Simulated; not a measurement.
# Rh2Ge2Nd, PBE +U: a self-consistent calculation at fixed positions

Program: an electronic-structure code (development build), plane waves with its own PAW datasets. The cell is a known structure type with other elements put in, at an estimated volume. It was generated, and needn't be a real material.

## Input

Lengths are in Å, energies in eV and positions fractional. Keys for the starting density, mixing and convergence are left out.

```yaml
crystal:
  lattice:
    - [0.0, 4.25104902, 0.0]
    - [4.25104902, 0.0, 0.0]
    - [2.12552501, 2.12552501, -4.94294132]
  atoms:
    - { symbol: Rh, position: [0.75, 0.25, 0.5], spin: 1.0 }
    - { symbol: Rh, position: [0.25, 0.75, 0.5], spin: 1.0 }
    - { symbol: Ge, position: [0.38, 0.38, 0.24] }
    - { symbol: Ge, position: [0.62, 0.62, 0.76] }
    - { symbol: Nd, position: [0.0, 0.0, 0.0], spin: 3.0 }
kpoints:
  mp_grid: { grid: [5, 5, 4], shift: [0.5, 0.5, 0.5] }
magnetization:
  spin_polarized: true
scf:
  occupations: { method: fermi_dirac, width: 0.1097 }
hamiltonian:
  pseudopotentials: { kind: paw }
  xc: pbe
  hubbard:
    projectors: all-electron-ortho-atomic
    sites:
      - { species: Nd, l: f, u_eff: 5.31 }
      - { species: Rh, l: d, u_eff: 1.2 }
basis:
  ecutwfc: 420
```

## Result

- Free energy: -28728.6671 eV per cell, -5745.7334 eV per atom (its zero depends on the PAW datasets)
- Energy extrapolated to zero smearing: -28728.6074 eV per cell
- Valence electrons: 76
- k-points at the start of the run: 30
- Spin: collinear
- Total spin moment of the cell: about 3.2 μB

Electrons near each atom are the smooth valence density's integral over a sphere (radii in Å: Rh 1.40, Ge 1.40, Nd 1.40). The spheres may overlap, only waves up to 11 Å⁻¹ are summed, and the values aren't ionic charges. The spin moments are the program's own, from other spheres that don't overlap.

| Atom | Electrons | Spin moment, μB |
|---|---|---|
| Rh 1 | 16.47 | 0.03 |
| Rh 2 | 16.47 | 0.03 |
| Ge 3 | 13.41 | 0.00 |
| Ge 4 | 13.41 | 0.00 |
| Nd 5 | 11.44 | 3.05 |

Long-wave Fourier components of the smooth valence density, as its integral over the cell times exp(-iG·r), in electrons:

| h k l | d, Å | Re | Im |
|---|---|---|---|
| 0 0 1 | 4.943 | -16.8 | 0.00 |
| 0 1 0 | 3.905 | -7.49 | 0.00 |
| 1 0 0 | 3.905 | -7.49 | 0.00 |
| 0 1 1 | 3.905 | -7.49 | 0.00 |
| 1 0 1 | 3.905 | -7.49 | 0.00 |
| 1 1 1 | 3.006 | 4.26 | 0.00 |
| 1 -1 0 | 3.006 | 4.27 | 0.00 |
| 0 1 2 | 2.604 | 16.6 | 0.00 |
| 0 1 -1 | 2.604 | 16.6 | 0.00 |
| 1 0 2 | 2.604 | 16.6 | 0.00 |
| 1 0 -1 | 2.604 | 16.6 | 0.00 |
| 1 1 0 | 2.568 | 24.8 | 0.00 |
| 1 1 2 | 2.568 | 24.8 | 0.00 |
| 1 -1 1 | 2.568 | 24.8 | 0.00 |

This state isn't known to be the ground state. An open f shell has many self-consistent states, and a run often ends in a higher one.
